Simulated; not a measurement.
# In, a composed functional: a self-consistent calculation at fixed positions

Program: an electronic-structure code (development build), plane waves with its own PAW datasets. The cell matches entry 9017525 of the Crystallography Open Database, at 1.024 times its volume per atom.

## Input

Lengths are in Å, energies in eV and positions fractional. Keys for the starting density, mixing and convergence are left out.

```yaml
crystal:
  lattice:
    - [-1.63952535, 1.63952535, 2.49103833]
    - [1.63952535, -1.63952535, 2.49103833]
    - [1.63952535, 1.63952535, -2.49103833]
  atoms:
    - { symbol: In, position: [0.0, 0.0, 0.0] }
kpoints:
  mp_grid: { grid: [7, 7, 8], shift: [0.0, 0.0, 0.0] }
magnetization:
  spin_polarized: false
scf:
  occupations: { method: tetrahedron }
  lower_state_search: "off"
hamiltonian:
  pseudopotentials: { kind: paw }
  xc:
    exchange: { pbe: { weight: 1.0, kappa: 1.164, mu: 0.1439 } }
    correlation: pbesol
basis:
  ecutwfc: 420
```

## Result

- Free energy: -5545.6898 eV per cell, -5545.6898 eV per atom (its zero depends on the PAW datasets)
- Valence electrons: 13
- k-points at the start of the run: 116
- Spin: not polarised

Electrons near each atom are the smooth valence density's integral over a sphere (radii in Å: In 1.40). The spheres may overlap, only waves up to 11 Å⁻¹ are summed, and the values aren't ionic charges.

| Atom | Electrons |
|---|---|
| In 1 | 11.37 |

Long-wave Fourier components of the smooth valence density, as its integral over the cell times exp(-iG·r), in electrons:

| h k l | d, Å | Re | Im |
|---|---|---|---|
| 0 1 0 | 2.739 | 6.91 | 0.00 |
| 0 1 -1 | 2.739 | 6.91 | 0.00 |
| 1 0 0 | 2.739 | 6.91 | 0.00 |
| 1 0 -1 | 2.739 | 6.91 | 0.00 |
| 1 1 -1 | 2.491 | 6.27 | 0.00 |
| 0 0 1 | 2.319 | 5.75 | 0.00 |
| 1 -1 0 | 2.319 | 5.74 | 0.00 |
| 0 2 -1 | 1.697 | 3.64 | 0.00 |
| 1 1 0 | 1.697 | 3.64 | 0.00 |
| 1 1 -2 | 1.697 | 3.64 | 0.00 |
| 2 0 -1 | 1.697 | 3.64 | 0.00 |
| 1 -1 1 | 1.639 | 3.42 | 0.00 |
| 1 -1 -1 | 1.639 | 3.42 | 0.00 |
| 1 2 -2 | 1.482 | 2.75 | 0.00 |

This state isn't known to be the ground state.
